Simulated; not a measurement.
# MoKRb2F6, PBE0: a self-consistent calculation at fixed positions

Program: an electronic-structure code (development build), plane waves with its own PAW datasets. The cell is strained, with displaced atoms. It was generated, and needn't be a real material.

## Input

Lengths are in Å, energies in eV and positions fractional. Keys for the starting density, mixing and convergence are left out.

```yaml
crystal:
  lattice:
    - [-0.082322, 4.653261, 4.532016]
    - [4.308755, -0.039925, 4.489618]
    - [4.152259, 4.454368, 0.116571]
  atoms:
    - { symbol: Mo, position: [0.021317, 0.988382, 0.992029] }
    - { symbol: K, position: [0.495528, 0.498947, 0.509476] }
    - { symbol: Rb, position: [0.249647, 0.264525, 0.245141] }
    - { symbol: Rb, position: [0.759034, 0.746423, 0.724819] }
    - { symbol: F, position: [0.771541, 0.21765, 0.218569] }
    - { symbol: F, position: [0.231387, 0.769495, 0.218744] }
    - { symbol: F, position: [0.24148, 0.776509, 0.762035] }
    - { symbol: F, position: [0.76208, 0.211205, 0.776989] }
    - { symbol: F, position: [0.214803, 0.254056, 0.763362] }
    - { symbol: F, position: [0.775449, 0.764949, 0.23368] }
kpoints:
  mp_grid: { grid: [2, 2, 3], shift: [0, 0, 0] }
magnetization:
  spin_polarized: false
scf:
  occupations: { method: methfessel_paxton, width: 0.0151 }
hamiltonian:
  pseudopotentials: { kind: paw }
  xc: pbe0
basis:
  ecutwfc: 420
```

## Result

The hybrid ran on the mesh above. Its free energy and density were then corrected to a 4×4×4 mesh, by adding the change that a PBE run showed between the two meshes.

- Free energy: -17892.7815 eV per cell, -1789.2781 eV per atom (its zero depends on the PAW datasets)
- Valence electrons: 83
- k-points at the start of the run: 8
- Spin: not polarised

Electrons near each atom are the smooth valence density's integral over a sphere (radii in Å: Mo 1.40, K 1.40, Rb 1.40, F 0.96). The spheres may overlap, only waves up to 11 Å⁻¹ are summed, and the values aren't ionic charges.

| Atom | Electrons |
|---|---|
| Mo 1 | 13.05 |
| K 2 | 8.02 |
| Rb 3 | 7.45 |
| Rb 4 | 7.45 |
| F 5 | 6.78 |
| F 6 | 6.77 |
| F 7 | 6.82 |
| F 8 | 6.74 |
| F 9 | 6.77 |
| F 10 | 6.75 |

Long-wave Fourier components of the smooth valence density, as its integral over the cell times exp(-iG·r), in electrons:

| h k l | d, Å | Re | Im |
|---|---|---|---|
| 1 0 0 | 5.231 | 9.19 | -1.54 |
| 0 1 0 | 5.174 | 8.32 | 0.88 |
| 1 1 1 | 5.105 | 10.9 | 0.31 |
| 0 0 1 | 4.932 | 8.25 | 1.01 |
| 1 0 1 | 4.566 | 17.9 | -1.53 |
| 1 1 0 | 4.450 | 17.7 | 1.48 |
| 0 1 1 | 4.267 | 18.3 | -0.47 |
| 2 1 1 | 3.246 | 11.9 | -2.57 |
| 1 -1 0 | 3.206 | 11.7 | 0.63 |
| 0 1 -1 | 3.131 | 11.2 | -0.81 |
| 1 2 1 | 3.108 | 11.5 | 2.44 |
| 1 0 -1 | 3.052 | 10.9 | -1.07 |
| 1 1 2 | 3.036 | 11.2 | -1.39 |
| 2 0 1 | 2.796 | 1.88 | -1.55 |

This state isn't known to be the ground state.
